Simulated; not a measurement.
# Sr2Ni4Si8, a composed functional: a self-consistent calculation at fixed positions

Program: an electronic-structure code (development build), plane waves with its own PAW datasets. The cell is disordered. It was generated, and needn't be a real material.

## Input

Lengths are in Å, energies in eV and positions fractional. Keys for the starting density, mixing and convergence are left out.

```yaml
crystal:
  lattice:
    - [6.498652, 0.443812, -2.116946]
    - [-0.679233, 6.057905, 1.566439]
    - [0.198767, 0.500528, 5.711219]
  atoms:
    - { symbol: Sr, position: [0.821976, 0.341544, 0.383899] }
    - { symbol: Sr, position: [0.681506, 0.894354, 0.183144] }
    - { symbol: Ni, position: [0.232354, 0.228003, 0.478584] }
    - { symbol: Ni, position: [0.54128, 0.412078, 0.64015] }
    - { symbol: Ni, position: [0.19149, 0.388315, 0.808864] }
    - { symbol: Ni, position: [0.928835, 0.951652, 0.826621] }
    - { symbol: Si, position: [0.283318, 0.00837, 0.914127] }
    - { symbol: Si, position: [0.420988, 0.2024, 0.199557] }
    - { symbol: Si, position: [0.093351, 0.562514, 0.07716] }
    - { symbol: Si, position: [0.104625, 0.972508, 0.243972] }
    - { symbol: Si, position: [0.709819, 0.631037, 0.889767] }
    - { symbol: Si, position: [0.56569, 0.953886, 0.592618] }
    - { symbol: Si, position: [0.262448, 0.783726, 0.662016] }
    - { symbol: Si, position: [0.933679, 0.658216, 0.649417] }
kpoints:
  mp_grid: { grid: [3, 3, 4], shift: [0.0, 0.0, 0.5] }
magnetization:
  spin_polarized: false
scf:
  occupations: { method: fermi_dirac, width: 0.0513 }
  lower_state_search: "off"
hamiltonian:
  pseudopotentials: { kind: paw }
  xc: { exchange: slater, correlation: pbe }
basis:
  ecutwfc: 420
```

## Result

- Free energy: -34529.0539 eV per cell, -2466.3610 eV per atom (its zero depends on the PAW datasets)
- Energy extrapolated to zero smearing: -34529.0233 eV per cell
- Valence electrons: 124
- k-points at the start of the run: 18
- Spin: not polarised

Electrons near each atom are the smooth valence density's integral over a sphere (radii in Å: Sr 1.40, Ni 1.38, Si 1.40). The spheres may overlap, only waves up to 11 Å⁻¹ are summed, and the values aren't ionic charges.

| Atom | Electrons |
|---|---|
| Sr 1 | 8.37 |
| Sr 2 | 8.40 |
| Ni 3 | 17.92 |
| Ni 4 | 17.43 |
| Ni 5 | 17.93 |
| Ni 6 | 17.96 |
| Si 7 | 3.82 |
| Si 8 | 3.72 |
| Si 9 | 3.37 |
| Si 10 | 3.57 |
| Si 11 | 3.76 |
| Si 12 | 3.69 |
| Si 13 | 3.80 |
| Si 14 | 3.87 |

Long-wave Fourier components of the smooth valence density, as its integral over the cell times exp(-iG·r), in electrons:

| h k l | d, Å | Re | Im |
|---|---|---|---|
| 1 0 0 | 6.593 | 7.62 | -11.6 |
| 0 1 0 | 5.943 | -3.06 | -25.9 |
| 0 0 1 | 5.253 | -13.2 | 30.7 |
| 0 1 1 | 4.730 | 15.3 | 11.6 |
| 1 0 -1 | 4.712 | 4.45 | 1.37 |
| 1 -1 0 | 4.485 | 39.2 | 3.20 |
| 1 -1 -1 | 4.390 | -3.29 | -10.3 |
| 1 1 0 | 4.347 | -9.44 | 15.3 |
| 1 0 1 | 3.690 | 21.9 | 12.5 |
| 1 1 1 | 3.460 | -17.2 | 22.6 |
| 0 1 -1 | 3.442 | 5.93 | 31.8 |
| 2 0 0 | 3.296 | -9.94 | -9.64 |
| 1 1 -1 | 3.247 | 18.2 | -0.37 |
| 2 0 -1 | 3.165 | 3.17 | -7.68 |

This state isn't known to be the ground state.
